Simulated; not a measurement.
# Ca4Si4Mg4, RPBE: a self-consistent calculation at fixed positions

Program: an electronic-structure code (development build), plane waves with its own PAW datasets. The cell is strained, with displaced atoms. It was generated, and needn't be a real material.

## Input

Lengths are in Å, energies in eV and positions fractional. Keys for the starting density, mixing and convergence are left out.

```yaml
crystal:
  lattice:
    - [7.590593, 0.035609, -0.013669]
    - [0.021104, 4.445011, 0.034835]
    - [-0.015233, 0.065499, 8.339065]
  atoms:
    - { symbol: Ca, position: [0.002667, 0.215437, 0.675802] }
    - { symbol: Ca, position: [0.470765, 0.721885, 0.203959] }
    - { symbol: Ca, position: [0.527904, 0.202672, 0.82452] }
    - { symbol: Ca, position: [0.957697, 0.752849, 0.346651] }
    - { symbol: Si, position: [0.279942, 0.265071, 0.396184] }
    - { symbol: Si, position: [0.243341, 0.724993, 0.899891] }
    - { symbol: Si, position: [0.79629, 0.235548, 0.113703] }
    - { symbol: Si, position: [0.710195, 0.78442, 0.618811] }
    - { symbol: Mg, position: [0.121755, 0.185549, 0.073098] }
    - { symbol: Mg, position: [0.359099, 0.768138, 0.560656] }
    - { symbol: Mg, position: [0.651156, 0.289991, 0.434436] }
    - { symbol: Mg, position: [0.857908, 0.791167, 0.922265] }
kpoints:
  mp_grid: { grid: [3, 4, 2], shift: [0.0, 0.0, 0.0] }
magnetization:
  spin_polarized: false
scf:
  occupations: { method: cold, width: 0.0352 }
  lower_state_search: "off"
hamiltonian:
  pseudopotentials: { kind: paw }
  xc: rpbe
basis:
  ecutwfc: 420
```

## Result

- Free energy: -17550.4896 eV per cell, -1462.5408 eV per atom (its zero depends on the PAW datasets)
- Energy extrapolated to zero smearing: -17550.4894 eV per cell
- Valence electrons: 96
- k-points at the start of the run: 14
- Spin: not polarised

Electrons near each atom are the smooth valence density's integral over a sphere (radii in Å: Ca 1.40, Si 1.40, Mg 1.40). The spheres may overlap, only waves up to 11 Å⁻¹ are summed, and the values aren't ionic charges.

| Atom | Electrons |
|---|---|
| Ca 1 | 8.43 |
| Ca 2 | 8.44 |
| Ca 3 | 8.44 |
| Ca 4 | 8.45 |
| Si 5 | 3.24 |
| Si 6 | 3.14 |
| Si 7 | 3.25 |
| Si 8 | 3.32 |
| Mg 9 | 9.01 |
| Mg 10 | 9.01 |
| Mg 11 | 9.00 |
| Mg 12 | 8.98 |

Long-wave Fourier components of the smooth valence density, as the integral over the cell of the density times exp(-iG·r), in electrons:

| h k l | d, Å | Re | Im |
|---|---|---|---|
| 0 0 1 | 8.338 | -3.01 | 0.05 |
| 1 0 0 | 7.590 | 0.85 | 3.02 |
| 1 0 -1 | 5.623 | 9.56 | -1.07 |
| 1 0 1 | 5.603 | 6.71 | -0.19 |
| 0 1 0 | 4.444 | 6.99 | 0.90 |
| 0 0 2 | 4.169 | 5.81 | 3.20 |
| 0 1 1 | 3.948 | 10.9 | 3.26 |
| 0 1 -1 | 3.897 | -0.64 | -6.65 |
| 1 1 0 | 3.851 | 6.59 | -2.97 |
| 1 -1 0 | 3.820 | 3.04 | 0.61 |
| 2 0 0 | 3.795 | 12.3 | 4.09 |
| 1 0 -2 | 3.660 | 16.7 | 0.91 |
| 1 0 2 | 3.648 | -11.6 | -2.46 |
| 1 1 1 | 3.512 | -15.7 | -0.86 |

This state isn't known to be the ground state.
